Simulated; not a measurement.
# Lu3SiGa2Pb3, r2SCAN with spin-orbit coupling: a self-consistent calculation at fixed positions

Program: an electronic-structure code (development build), plane waves with its own PAW datasets. The cell is a known structure type with other elements put in, at an estimated volume. It was generated, and needn't be a real material.

## Input

Lengths are in Å, energies in eV and positions fractional. Keys for the starting density, mixing and convergence are left out.

```yaml
crystal:
  lattice:
    - [3.803059, 6.587089, 0.0]
    - [-3.803059, 6.587089, 0.0]
    - [0.0, 0.0, 4.641756]
  atoms:
    - { symbol: Lu, position: [0.566, 0.434, 0.5] }
    - { symbol: Lu, position: [0.434, 0.0, 0.5] }
    - { symbol: Lu, position: [0.0, 0.566, 0.5] }
    - { symbol: Si, position: [0.0, 0.0, 0.5] }
    - { symbol: Ga, position: [0.3333, 0.3334, 0.0] }
    - { symbol: Ga, position: [0.6667, 0.6666, 0.0] }
    - { symbol: Pb, position: [0.249, 0.751, 0.0] }
    - { symbol: Pb, position: [0.751, 0.0, 0.0] }
    - { symbol: Pb, position: [0.0, 0.249, 0.0] }
kpoints:
  mp_grid: { grid: [3, 3, 4], shift: [0.0, 0.0, 0.5] }
magnetization:
  noncollinear: true
  spin_orbit: true
scf:
  occupations: { method: gaussian, width: 0.0252 }
hamiltonian:
  pseudopotentials: { kind: paw_fr }
  xc: r2scan
basis:
  ecutwfc: 500
```

## Result

- Free energy: -88034.3095 eV per cell, -9781.5899 eV per atom (its zero depends on the PAW datasets)
- Energy extrapolated to zero smearing: -88034.3079 eV per cell
- Valence electrons: 147
- k-points at the start of the run: 8
- Spin: spinor wavefunctions, with every site's spin moment under 0.01 μB

Electrons near each atom are the smooth valence density's integral over a sphere (radii in Å: Lu 1.40, Si 1.40, Ga 1.40, Pb 1.40). The spheres may overlap, only waves up to 11 Å⁻¹ are summed, and the values aren't ionic charges.

| Atom | Electrons |
|---|---|
| Lu 1 | 22.68 |
| Lu 2 | 22.68 |
| Lu 3 | 22.68 |
| Si 4 | 3.05 |
| Ga 5 | 12.00 |
| Ga 6 | 12.00 |
| Pb 7 | 12.16 |
| Pb 8 | 12.16 |
| Pb 9 | 12.16 |

Long-wave Fourier components of the smooth valence density, as its integral over the cell times exp(-iG·r), in electrons:

| h k l | d, Å | Re | Im |
|---|---|---|---|
| 0 1 0 | 6.587 | -15.4 | 0.00 |
| 1 1 0 | 6.587 | -15.4 | 0.00 |
| 1 0 0 | 6.587 | -15.4 | 0.00 |
| 0 0 1 | 4.642 | -11.1 | 0.00 |
| 1 2 0 | 3.803 | -8.97 | -11.2 |
| 1 -1 0 | 3.803 | -8.97 | -11.2 |
| 2 1 0 | 3.803 | -8.97 | 11.2 |
| 0 1 1 | 3.794 | 13.3 | 0.00 |
| 0 1 -1 | 3.794 | 13.3 | 0.00 |
| 1 0 1 | 3.794 | 13.4 | 0.00 |
| 1 0 -1 | 3.794 | 13.4 | 0.00 |
| 1 1 1 | 3.794 | 13.4 | 0.00 |
| 1 1 -1 | 3.794 | 13.4 | 0.00 |
| 0 2 0 | 3.293 | 25.8 | 0.00 |

This state isn't known to be the ground state.
